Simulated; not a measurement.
# Tb2Ge2Pt2, a composed functional: a self-consistent calculation at fixed positions

Program: an electronic-structure code (development build), plane waves with its own PAW datasets. The cell is a known structure type with other elements put in, at an estimated volume. It was generated, and needn't be a real material.

## Input

Lengths are in Å, energies in eV and positions fractional. Keys for the starting density, mixing and convergence are left out.

```yaml
crystal:
  lattice:
    - [-2.17986357, 3.6198947, 3.78532606]
    - [4.35972714, 0.0, 0.0]
    - [2.17986357, 3.6198947, -3.78532606]
  atoms:
    - { symbol: Tb, position: [0.2031, 0.7031, 0.7969] }
    - { symbol: Tb, position: [0.6375, 0.6375, 0.3625] }
    - { symbol: Ge, position: [0.6082, 0.3287, 0.9508] }
    - { symbol: Ge, position: [0.0492, 0.3287, 0.3918] }
    - { symbol: Pt, position: [0.208, 0.9995, 0.209] }
    - { symbol: Pt, position: [0.791, 0.9995, 0.792] }
kpoints:
  mp_grid: { grid: [4, 5, 4], shift: [0.5, 0.5, 0.5] }
magnetization:
  spin_polarized: false
scf:
  occupations: { method: fermi_dirac, width: 0.0753 }
  lower_state_search: standard
hamiltonian:
  pseudopotentials: { kind: paw }
  xc: { exchange: r2scan, correlation: pbe }
basis:
  ecutwfc: 500
```

## Result

- Free energy: -53581.3470 eV per cell, -8930.2245 eV per atom (its zero depends on the PAW datasets)
- Energy extrapolated to zero smearing: -53581.2910 eV per cell
- Valence electrons: 102
- k-points at the start of the run: 26
- Spin: not polarised

Electrons near each atom are the smooth valence density's integral over a sphere (radii in Å: Tb 1.40, Ge 1.40, Pt 1.40). The spheres may overlap, only waves up to 11 Å⁻¹ are summed, and the values aren't ionic charges.

| Atom | Electrons |
|---|---|
| Tb 1 | 16.81 |
| Tb 2 | 16.78 |
| Ge 3 | 13.22 |
| Ge 4 | 13.22 |
| Pt 5 | 17.17 |
| Pt 6 | 17.17 |

Long-wave Fourier components of the smooth valence density, as its integral over the cell times exp(-iG·r), in electrons:

| h k l | d, Å | Re | Im |
|---|---|---|---|
| 0 0 1 | 5.232 | 4.34 | -0.93 |
| 1 0 0 | 5.232 | 4.34 | 0.93 |
| 1 0 -1 | 3.785 | 0.77 | -2.46 |
| 0 1 0 | 3.778 | 3.09 | 4.05 |
| 1 -1 -1 | 3.778 | 3.09 | 4.04 |
| 0 1 1 | 3.735 | 2.66 | 0.01 |
| 1 -1 0 | 3.735 | 2.66 | -0.01 |
| 1 0 1 | 3.620 | -15.7 | 0.00 |
| 0 1 -1 | 2.659 | 13.8 | -7.21 |
| 1 1 0 | 2.659 | 13.8 | -7.21 |
| 1 -1 -2 | 2.659 | 13.8 | -7.21 |
| 2 -1 -1 | 2.659 | 13.8 | -7.21 |
| 0 0 2 | 2.616 | -17.5 | 29.9 |
| 2 0 0 | 2.616 | -17.5 | -29.9 |

This state isn't known to be the ground state.
